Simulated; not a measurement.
# LiClO4, a composed functional: a self-consistent calculation at fixed positions

Program: an electronic-structure code (development build), plane waves with its own PAW datasets. The cell is a known structure type with other elements put in, at an estimated volume. It was generated, and needn't be a real material.

## Input

Lengths are in Å, energies in eV and positions fractional. Keys for the starting density, mixing and convergence are left out.

```yaml
crystal:
  lattice:
    - [0.0, 3.385533, 3.385533]
    - [3.385533, 0.0, 3.385533]
    - [3.385533, 3.385533, 0.0]
  atoms:
    - { symbol: Li, position: [0.5, 0.5, 0.5] }
    - { symbol: Cl, position: [0.0, 0.0, 0.0] }
    - { symbol: O, position: [0.127, 0.127, 0.127] }
    - { symbol: O, position: [0.619, 0.127, 0.127] }
    - { symbol: O, position: [0.127, 0.127, 0.619] }
    - { symbol: O, position: [0.127, 0.619, 0.127] }
kpoints:
  mp_grid: { grid: [5, 5, 5], shift: [0.0, 0.0, 0.0] }
magnetization:
  spin_polarized: false
scf:
  occupations: { method: fermi_dirac, width: 0.0318 }
  lower_state_search: "off"
hamiltonian:
  pseudopotentials: { kind: paw }
  xc: { exchange: b88, correlation: pbe }
basis:
  ecutwfc: 420
```

## Result

- Free energy: -3554.0227 eV per cell, -592.3371 eV per atom (its zero depends on the PAW datasets)
- Energy extrapolated to zero smearing: -3554.0227 eV per cell
- Valence electrons: 34
- k-points at the start of the run: 10
- Spin: not polarised

Electrons near each atom are the smooth valence density's integral over a sphere (radii in Å: Li 1.40, Cl 1.28, O 0.95). The spheres may overlap, only waves up to 11 Å⁻¹ are summed, and the values aren't ionic charges.

| Atom | Electrons |
|---|---|
| Li 1 | 2.15 |
| Cl 2 | 10.11 |
| O 3 | 5.88 |
| O 4 | 5.88 |
| O 5 | 5.88 |
| O 6 | 5.88 |

Long-wave Fourier components of the smooth valence density, as its integral over the cell times exp(-iG·r), in electrons:

| h k l | d, Å | Re | Im |
|---|---|---|---|
| 0 0 1 | 3.909 | 9.09 | -7.43 |
| 0 1 0 | 3.909 | 9.09 | -7.43 |
| 1 0 0 | 3.909 | 9.09 | -7.43 |
| 1 1 1 | 3.909 | 9.09 | 7.43 |
| 0 1 1 | 3.385 | 5.00 | 0.00 |
| 1 0 1 | 3.385 | 5.00 | 0.00 |
| 1 1 0 | 3.385 | 5.00 | 0.00 |
| 0 1 -1 | 2.394 | 3.49 | 0.00 |
| 1 0 -1 | 2.394 | 3.49 | 0.00 |
| 1 1 2 | 2.394 | 3.49 | 0.00 |
| 1 2 1 | 2.394 | 3.49 | 0.00 |
| 1 -1 0 | 2.394 | 3.49 | 0.00 |
| 2 1 1 | 2.394 | 3.49 | 0.00 |
| 0 1 2 | 2.042 | -4.58 | -4.44 |

This state isn't known to be the ground state.
